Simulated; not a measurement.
# Nb6In2, r2SCAN with spin-orbit coupling: a self-consistent calculation at fixed positions

Program: an electronic-structure code (development build), plane waves with its own PAW datasets. The cell matches entry 1538629 of the Crystallography Open Database, at 1.039 times its volume per atom.

## Input

Lengths are in Å, energies in eV and positions fractional. Keys for the starting density, mixing and convergence are left out.

```yaml
crystal:
  lattice:
    - [5.370474, 0.0, 0.0]
    - [0.0, 5.370474, 0.0]
    - [0.0, 0.0, 5.370474]
  atoms:
    - { symbol: Nb, position: [0.25, 0.0, 0.5] }
    - { symbol: Nb, position: [0.5, 0.75, 0.0] }
    - { symbol: Nb, position: [0.75, 0.0, 0.5] }
    - { symbol: Nb, position: [0.5, 0.25, 0.0] }
    - { symbol: Nb, position: [0.0, 0.5, 0.75] }
    - { symbol: Nb, position: [0.0, 0.5, 0.25] }
    - { symbol: In, position: [0.0, 0.0, 0.0] }
    - { symbol: In, position: [0.5, 0.5, 0.5] }
kpoints:
  mp_grid: { grid: [4, 4, 4], shift: [0.0, 0.0, 0.0] }
magnetization:
  noncollinear: true
  spin_orbit: true
scf:
  occupations: { method: fermi_dirac }
hamiltonian:
  pseudopotentials: { kind: paw_fr }
  xc: r2scan
basis:
  ecutwfc: 500
```

## Result

- Free energy: -38554.4511 eV per cell, -4819.3064 eV per atom (its zero depends on the PAW datasets)
- Energy extrapolated to zero smearing: -38554.2697 eV per cell
- Valence electrons: 104
- k-points at the start of the run: 10
- Spin: spinor wavefunctions, with every site's spin moment under 0.01 μB

Electrons near each atom are the smooth valence density's integral over a sphere (radii in Å: Nb 1.40, In 1.40). The spheres may overlap, only waves up to 11 Å⁻¹ are summed, and the values aren't ionic charges.

| Atom | Electrons |
|---|---|
| Nb 1 | 11.30 |
| Nb 2 | 11.30 |
| Nb 3 | 11.30 |
| Nb 4 | 11.30 |
| Nb 5 | 11.30 |
| Nb 6 | 11.30 |
| In 7 | 11.79 |
| In 8 | 11.79 |

Long-wave Fourier components of the smooth valence density, as its integral over the cell times exp(-iG·r), in electrons:

| h k l | d, Å | Re | Im |
|---|---|---|---|
| 0 1 1 | 3.797 | 1.18 | 0.00 |
| 0 1 -1 | 3.797 | 1.18 | 0.00 |
| 1 0 1 | 3.797 | 1.18 | 0.00 |
| 1 0 -1 | 3.797 | 1.18 | 0.00 |
| 1 1 0 | 3.797 | 1.18 | 0.00 |
| 1 -1 0 | 3.797 | 1.18 | 0.00 |
| 0 0 2 | 2.685 | 25.4 | 0.00 |
| 0 2 0 | 2.685 | 25.4 | 0.00 |
| 2 0 0 | 2.685 | 25.4 | 0.00 |
| 0 1 2 | 2.402 | 20.0 | 0.00 |
| 0 1 -2 | 2.402 | 20.0 | 0.00 |
| 0 2 1 | 2.402 | -20.0 | 0.00 |
| 0 2 -1 | 2.402 | -20.0 | 0.00 |
| 1 0 2 | 2.402 | -20.0 | 0.00 |

This state isn't known to be the ground state.
